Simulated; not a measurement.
# SiFe2V, r2SCAN0: a self-consistent calculation at fixed positions

Program: an electronic-structure code (development build), plane waves with its own PAW datasets. The cell matches entry 1539793 of the Crystallography Open Database, at 0.993 times its volume per atom.

## Input

Lengths are in Å, energies in eV and positions fractional. Keys for the starting density, mixing and convergence are left out.

```yaml
crystal:
  lattice:
    - [0.0, 2.808114, 2.808114]
    - [2.808114, 0.0, 2.808114]
    - [2.808114, 2.808114, 0.0]
  atoms:
    - { symbol: Si, position: [0.5, 0.5, 0.5] }
    - { symbol: Fe, position: [0.25, 0.25, 0.25] }
    - { symbol: Fe, position: [0.75, 0.75, 0.75] }
    - { symbol: V, position: [0.0, 0.0, 0.0] }
kpoints:
  mp_grid: { grid: [3, 3, 3], shift: [0, 0, 0] }
magnetization:
  spin_polarized: false
scf:
  occupations: { method: cold, width: 0.0108 }
hamiltonian:
  pseudopotentials: { kind: paw }
  xc: r2scan0
basis:
  ecutwfc: 500
```

## Result

The hybrid ran on the mesh above. Its free energy and density were then corrected to a 6×6×6 mesh, by adding the change that an r2SCAN run showed between the two meshes.

- Free energy: -12519.4465 eV per cell, -3129.8616 eV per atom (its zero depends on the PAW datasets)
- Valence electrons: 49
- k-points at the start of the run: 4
- Spin: not polarised

Electrons near each atom are the smooth valence density's integral over a sphere (radii in Å: Si 1.40, Fe 1.40, V 1.40). The spheres may overlap, only waves up to 11 Å⁻¹ are summed, and the values aren't ionic charges.

| Atom | Electrons |
|---|---|
| Si 1 | 3.96 |
| Fe 2 | 16.46 |
| Fe 3 | 16.46 |
| V 4 | 12.72 |

Long-wave Fourier components of the smooth valence density, as its integral over the cell times exp(-iG·r), in electrons:

| h k l | d, Å | Re | Im |
|---|---|---|---|
| 0 0 1 | 3.243 | 7.45 | 0.00 |
| 0 1 0 | 3.243 | 7.45 | 0.00 |
| 1 0 0 | 3.243 | 7.45 | 0.00 |
| 1 1 1 | 3.243 | 7.45 | 0.00 |
| 0 1 1 | 2.808 | -13.4 | 0.00 |
| 1 0 1 | 2.808 | -13.4 | 0.00 |
| 1 1 0 | 2.808 | -13.4 | 0.00 |
| 0 1 -1 | 1.986 | 22.1 | 0.00 |
| 1 0 -1 | 1.986 | 22.1 | 0.00 |
| 1 1 2 | 1.986 | 22.1 | 0.00 |
| 1 2 1 | 1.986 | 22.1 | 0.00 |
| 1 -1 0 | 1.986 | 22.1 | 0.00 |
| 2 1 1 | 1.986 | 22.1 | 0.00 |
| 0 1 2 | 1.693 | 4.66 | 0.00 |

A later search on this cell and these settings reached a state 56 meV per atom lower, so the state above isn't the ground state.
